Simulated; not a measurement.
# Na3NP, r2SCAN: a self-consistent calculation at fixed positions

Program: an electronic-structure code (development build), plane waves with its own PAW datasets. The cell is a known structure type with other elements put in, then strained and with its atoms displaced. It was generated, and needn't be a real material.

## Input

Lengths are in Å, energies in eV and positions fractional. Keys for the starting density, mixing and convergence are left out.

```yaml
crystal:
  lattice:
    - [4.635967, -0.078288, -0.072597]
    - [-0.078288, 4.452608, 0.008526]
    - [-0.072597, 0.008526, 4.402557]
  atoms:
    - { symbol: Na, position: [0.977971, 0.511344, 0.493719] }
    - { symbol: Na, position: [0.498508, 0.978953, 0.490826] }
    - { symbol: Na, position: [0.493251, 0.487402, 0.012572] }
    - { symbol: "N", position: [0.480097, 0.485748, 0.510235] }
    - { symbol: P, position: [0.009556, 0.002602, 0.019517] }
kpoints:
  mp_grid: { grid: [4, 4, 4], shift: [0.5, 0.5, 0.5] }
magnetization:
  spin_polarized: false
scf:
  occupations: { method: methfessel_paxton, width: 0.1533 }
  lower_state_search: "off"
hamiltonian:
  pseudopotentials: { kind: paw }
  xc: r2scan
basis:
  ecutwfc: 500
```

## Result

- Free energy: -5607.2363 eV per cell, -1121.4473 eV per atom (its zero depends on the PAW datasets)
- Energy extrapolated to zero smearing: -5607.2362 eV per cell
- Valence electrons: 37
- k-points at the start of the run: 32
- Spin: not polarised

Electrons near each atom are the smooth valence density's integral over a sphere (radii in Å: Na 1.40, N 1.02, P 1.39). The spheres may overlap, only waves up to 11 Å⁻¹ are summed, and the values aren't ionic charges.

| Atom | Electrons |
|---|---|
| Na 1 | 8.44 |
| Na 2 | 8.51 |
| Na 3 | 8.54 |
| N 4 | 4.55 |
| P 5 | 4.04 |

Long-wave Fourier components of the smooth valence density, as its integral over the cell times exp(-iG·r), in electrons:

| h k l | d, Å | Re | Im |
|---|---|---|---|
| 1 0 0 | 4.632 | -8.88 | -0.12 |
| 0 1 0 | 4.451 | -8.83 | 0.48 |
| 0 0 1 | 4.401 | -8.83 | -1.44 |
| 1 -1 0 | 3.266 | -0.94 | -0.80 |
| 1 0 -1 | 3.243 | -1.15 | -1.02 |
| 1 1 0 | 3.156 | -1.31 | 0.04 |
| 1 0 1 | 3.141 | -1.21 | -0.63 |
| 0 1 1 | 3.134 | -1.19 | -1.67 |
| 0 1 -1 | 3.125 | -1.31 | -1.56 |
| 1 -1 -1 | 2.654 | 17.0 | 0.00 |
| 1 -1 1 | 2.592 | 16.7 | 0.30 |
| 1 1 -1 | 2.589 | 16.9 | 1.20 |
| 1 1 1 | 2.541 | 16.6 | 1.51 |
| 2 0 0 | 2.316 | 20.5 | 2.75 |

This state isn't known to be the ground state.
